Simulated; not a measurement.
# Tm4Ge4Al2, a composed functional: a self-consistent calculation at fixed positions

Program: an electronic-structure code (development build), plane waves with its own PAW datasets. The cell is a known structure type with other elements put in, at an estimated volume. It was generated, and needn't be a real material.

## Input

Lengths are in Å, energies in eV and positions fractional. Keys for the starting density, mixing and convergence are left out.

```yaml
crystal:
  lattice:
    - [6.97792008, 0.0, 0.0]
    - [0.0, 6.97792008, 0.0]
    - [0.0, 0.0, 4.26588661]
  atoms:
    - { symbol: Tm, position: [0.17662, 0.67662, 0.5] }
    - { symbol: Tm, position: [0.32338, 0.17662, 0.5] }
    - { symbol: Tm, position: [0.82338, 0.32338, 0.5] }
    - { symbol: Tm, position: [0.67662, 0.82338, 0.5] }
    - { symbol: Ge, position: [0.6275, 0.1275, 0.0] }
    - { symbol: Ge, position: [0.8725, 0.6275, 0.0] }
    - { symbol: Ge, position: [0.3725, 0.8725, 0.0] }
    - { symbol: Ge, position: [0.1275, 0.3725, 0.0] }
    - { symbol: Al, position: [0.0, 0.0, 0.0] }
    - { symbol: Al, position: [0.5, 0.5, 0.0] }
kpoints:
  mp_grid: { grid: [3, 3, 4], shift: [0.5, 0.5, 0.5] }
magnetization:
  spin_polarized: false
scf:
  occupations: { method: fermi_dirac }
  lower_state_search: "off"
hamiltonian:
  pseudopotentials: { kind: paw }
  xc:
    exchange: { pbe: { weight: 1.0, kappa: 1.229, mu: 0.242 } }
    correlation: { pbe: { weight: 1.0, beta: 0.0646 } }
basis:
  ecutwfc: 420
```

## Result

- Free energy: -70142.4096 eV per cell, -7014.2410 eV per atom (its zero depends on the PAW datasets)
- Energy extrapolated to zero smearing: -70141.6879 eV per cell
- Valence electrons: 154
- k-points at the start of the run: 6
- Spin: not polarised

Electrons near each atom are the smooth valence density's integral over a sphere (radii in Å: Tm 1.40, Ge 1.40, Al 1.40). The spheres may overlap, only waves up to 11 Å⁻¹ are summed, and the values aren't ionic charges.

| Atom | Electrons |
|---|---|
| Tm 1 | 20.95 |
| Tm 2 | 20.95 |
| Tm 3 | 20.95 |
| Tm 4 | 20.95 |
| Ge 5 | 13.16 |
| Ge 6 | 13.16 |
| Ge 7 | 13.16 |
| Ge 8 | 13.16 |
| Al 9 | 1.92 |
| Al 10 | 1.92 |

Long-wave Fourier components of the smooth valence density, as the integral over the cell of the density times exp(-iG·r), in electrons:

| h k l | d, Å | Re | Im |
|---|---|---|---|
| 1 1 0 | 4.934 | -35.3 | 0.00 |
| 1 -1 0 | 4.934 | -35.3 | 0.00 |
| 0 0 1 | 4.266 | -26.1 | 0.00 |
| 0 2 0 | 3.489 | -40.9 | 0.00 |
| 2 0 0 | 3.489 | -40.9 | 0.00 |
| 1 1 1 | 3.227 | -5.26 | 0.00 |
| 1 1 -1 | 3.227 | -5.26 | 0.00 |
| 1 -1 1 | 3.227 | -5.26 | 0.00 |
| 1 -1 -1 | 3.227 | -5.26 | 0.00 |
| 1 2 0 | 3.121 | -17.3 | 0.00 |
| 1 -2 0 | 3.121 | 17.3 | 0.00 |
| 2 1 0 | 3.121 | 17.3 | 0.00 |
| 2 -1 0 | 3.121 | -17.3 | 0.00 |
| 0 2 1 | 2.701 | 35.0 | 0.00 |

This state isn't known to be the ground state. Spin polarisation was switched off, and a magnetic state may lie much lower.
